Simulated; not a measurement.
# Tb4Tl2, PBE: a self-consistent calculation at fixed positions

Program: an electronic-structure code (development build), plane waves with its own PAW datasets. The cell is disordered. It was generated, and needn't be a real material.

## Input

Lengths are in Å, energies in eV and positions fractional. Keys for the starting density, mixing and convergence are left out.

```yaml
crystal:
  lattice:
    - [5.812771, 0.44158, -0.900583]
    - [0.623527, 5.083381, -0.528044]
    - [0.638224, 0.082997, 6.295877]
  atoms:
    - { symbol: Tb, position: [0.936597, 0.96806, 0.81657] }
    - { symbol: Tb, position: [0.16185, 0.365106, 0.164921] }
    - { symbol: Tl, position: [0.627807, 0.500462, 0.080545] }
    - { symbol: Tl, position: [0.870485, 0.466385, 0.560437] }
    - { symbol: Tb, position: [0.744601, 0.989599, 0.310514] }
    - { symbol: Tb, position: [0.374874, 0.468466, 0.655458] }
kpoints:
  mp_grid: { grid: [3, 4, 3], shift: [0.5, 0.0, 0.0] }
magnetization:
  spin_polarized: false
scf:
  occupations: { method: fermi_dirac }
  lower_state_search: "off"
hamiltonian:
  pseudopotentials: { kind: paw }
  xc: pbe
basis:
  ecutwfc: 420
```

## Result

- Free energy: -62642.8131 eV per cell, -10440.4689 eV per atom (its zero depends on the PAW datasets)
- Energy extrapolated to zero smearing: -62641.1979 eV per cell
- Valence electrons: 102
- k-points at the start of the run: 19
- Spin: not polarised

Electrons near each atom are the smooth valence density's integral over a sphere (radii in Å: Tb 1.40, Tl 1.40). The spheres may overlap, only waves up to 11 Å⁻¹ are summed, and the values aren't ionic charges.

| Atom | Electrons |
|---|---|
| Tb 1 | 16.92 |
| Tb 2 | 16.93 |
| Tl 3 | 11.50 |
| Tl 4 | 11.59 |
| Tb 5 | 16.96 |
| Tb 6 | 16.92 |

Long-wave Fourier components of the smooth valence density, as its integral over the cell times exp(-iG·r), in electrons:

| h k l | d, Å | Re | Im |
|---|---|---|---|
| 0 0 1 | 6.306 | -0.86 | -2.06 |
| 1 0 0 | 5.765 | 11.4 | 12.9 |
| 0 1 0 | 5.024 | -15.0 | -12.6 |
| 1 0 -1 | 4.334 | -3.50 | -7.23 |
| 1 1 0 | 4.245 | 5.87 | 22.2 |
| 1 0 1 | 4.180 | 10.2 | -0.90 |
| 0 1 -1 | 4.066 | 11.4 | 1.54 |
| 0 1 1 | 3.806 | -3.96 | -3.87 |
| 1 1 -1 | 3.667 | 5.36 | -29.7 |
| 1 -1 0 | 3.452 | 26.3 | 24.6 |
| 1 1 1 | 3.392 | 0.91 | 17.8 |
| 0 0 2 | 3.153 | -17.9 | -15.7 |
| 1 -1 1 | 3.060 | 22.6 | 8.93 |
| 1 -1 -1 | 2.997 | -1.80 | -12.8 |

This state isn't known to be the ground state.
